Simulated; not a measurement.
# RuHg, r2SCAN +U: a self-consistent calculation at fixed positions

Program: an electronic-structure code (development build), plane waves with its own PAW datasets. The cell is a known structure type with other elements put in, at an estimated volume. It was generated, and needn't be a real material.

## Input

Lengths are in Å, energies in eV and positions fractional. Keys for the starting density, mixing and convergence are left out.

```yaml
crystal:
  lattice:
    - [3.018741, 0.0, 0.0]
    - [0.0, 3.018741, 0.0]
    - [0.0, 0.0, 3.175494]
  atoms:
    - { symbol: Ru, position: [0.5, 0.5, 0.5] }
    - { symbol: Hg, position: [0.0, 0.0, 0.0] }
kpoints:
  mp_grid: { grid: [6, 6, 6], shift: [0.5, 0.5, 0.0] }
magnetization:
  spin_polarized: false
scf:
  occupations: { method: cold, width: 0.0403 }
  lower_state_search: "off"
hamiltonian:
  pseudopotentials: { kind: paw }
  xc: r2scan
  hubbard:
    projectors: all-electron-ortho-atomic
    sites: [{ species: Hg, l: d, u_eff: 3.42 }]
basis:
  ecutwfc: 500
```

## Result

- Free energy: -19716.3442 eV per cell, -9858.1721 eV per atom (its zero depends on the PAW datasets)
- Energy extrapolated to zero smearing: -19716.3444 eV per cell
- Valence electrons: 36
- k-points at the start of the run: 24
- Spin: not polarised

Electrons near each atom are the smooth valence density's integral over a sphere (radii in Å: Ru 1.40, Hg 1.40). The spheres may overlap, only waves up to 11 Å⁻¹ are summed, and the values aren't ionic charges.

| Atom | Electrons |
|---|---|
| Ru 1 | 15.37 |
| Hg 2 | 19.16 |

Eigenvalues of the Hubbard occupation matrices (for one spin):

- Hg 2 5d: 0.98 0.98 0.98 1.00 1.00

Long-wave Fourier components of the smooth valence density, as its integral over the cell times exp(-iG·r), in electrons:

| h k l | d, Å | Re | Im |
|---|---|---|---|
| 0 0 1 | 3.175 | 2.88 | 0.00 |
| 0 1 0 | 3.019 | 2.83 | 0.00 |
| 1 0 0 | 3.019 | 2.83 | 0.00 |
| 0 1 1 | 2.188 | 15.5 | 0.00 |
| 0 1 -1 | 2.188 | 15.5 | 0.00 |
| 1 0 1 | 2.188 | 15.5 | 0.00 |
| 1 0 -1 | 2.188 | 15.5 | 0.00 |
| 1 1 0 | 2.135 | 15.0 | 0.00 |
| 1 -1 0 | 2.135 | 15.0 | 0.00 |
| 1 1 1 | 1.772 | 1.63 | 0.00 |
| 1 1 -1 | 1.772 | 1.63 | 0.00 |
| 1 -1 1 | 1.772 | 1.63 | 0.00 |
| 1 -1 -1 | 1.772 | 1.63 | 0.00 |
| 0 0 2 | 1.588 | 8.56 | 0.00 |

This state isn't known to be the ground state.
